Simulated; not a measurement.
# Nb2B2O8, a composed functional: a self-consistent calculation at fixed positions

Program: an electronic-structure code (development build), plane waves with its own PAW datasets. The cell matches entry 9012847 of the Crystallography Open Database, at 0.998 times its volume per atom.

## Input

Lengths are in Å, energies in eV and positions fractional. Keys for the starting density, mixing and convergence are left out.

```yaml
crystal:
  lattice:
    - [-3.105415, 3.105415, 2.736559]
    - [3.105415, -3.105415, 2.736559]
    - [3.105415, 3.105415, -2.736559]
  atoms:
    - { symbol: Nb, position: [0.875, 0.125, 0.75] }
    - { symbol: Nb, position: [0.125, 0.875, 0.25] }
    - { symbol: B, position: [0.625, 0.375, 0.25] }
    - { symbol: B, position: [0.375, 0.625, 0.75] }
    - { symbol: O, position: [0.2706, 0.1994, 0.0712] }
    - { symbol: O, position: [0.1994, 0.6282, 0.9288] }
    - { symbol: O, position: [0.6282, 0.1994, 0.4288] }
    - { symbol: O, position: [0.1994, 0.2706, 0.5712] }
    - { symbol: O, position: [0.7294, 0.8006, 0.9288] }
    - { symbol: O, position: [0.8006, 0.7294, 0.4288] }
    - { symbol: O, position: [0.3718, 0.8006, 0.5712] }
    - { symbol: O, position: [0.8006, 0.3718, 0.0712] }
kpoints:
  mp_grid: { grid: [5, 5, 4], shift: [0.5, 0.5, 0.5] }
magnetization:
  spin_polarized: false
scf:
  occupations: { method: gaussian, width: 0.1299 }
  lower_state_search: "off"
hamiltonian:
  pseudopotentials: { kind: paw }
  xc:
    exchange: { pbe: { weight: 1.0, kappa: 0.635, mu: 0.1284 } }
    correlation: lyp
basis:
  ecutwfc: 420
```

## Result

- Free energy: -13774.7944 eV per cell, -1147.8995 eV per atom (its zero depends on the PAW datasets)
- Energy extrapolated to zero smearing: -13774.7944 eV per cell
- Valence electrons: 80
- k-points at the start of the run: 30
- Spin: not polarised

Electrons near each atom are the smooth valence density's integral over a sphere (radii in Å: Nb 1.40, B 1.15, O 0.95). The spheres may overlap, only waves up to 11 Å⁻¹ are summed, and the values aren't ionic charges.

| Atom | Electrons |
|---|---|
| Nb 1 | 11.88 |
| Nb 2 | 11.88 |
| B 3 | 5.07 |
| B 4 | 5.07 |
| O 5 | 5.90 |
| O 6 | 5.90 |
| O 7 | 5.90 |
| O 8 | 5.90 |
| O 9 | 5.90 |
| O 10 | 5.90 |
| O 11 | 5.90 |
| O 12 | 5.90 |

Long-wave Fourier components of the smooth valence density, as its integral over the cell times exp(-iG·r), in electrons:

| h k l | d, Å | Re | Im |
|---|---|---|---|
| 0 1 0 | 4.106 | 7.72 | 0.00 |
| 0 1 -1 | 4.106 | -7.72 | 0.00 |
| 1 0 0 | 4.106 | 7.72 | 0.00 |
| 1 0 -1 | 4.106 | 7.72 | 0.00 |
| 1 -1 1 | 3.105 | -22.8 | 0.00 |
| 1 -1 -1 | 3.105 | 22.8 | 0.00 |
| 0 1 1 | 2.477 | -3.15 | 0.00 |
| 0 1 -2 | 2.477 | 3.15 | 0.00 |
| 1 0 1 | 2.477 | 3.15 | 0.00 |
| 1 0 -2 | 2.477 | 3.15 | 0.00 |
| 1 -2 0 | 2.477 | 3.15 | 0.00 |
| 1 -2 1 | 2.477 | 3.15 | 0.00 |
| 2 -1 0 | 2.477 | 3.15 | 0.00 |
| 2 -1 -1 | 2.477 | -3.15 | 0.00 |

This state isn't known to be the ground state.
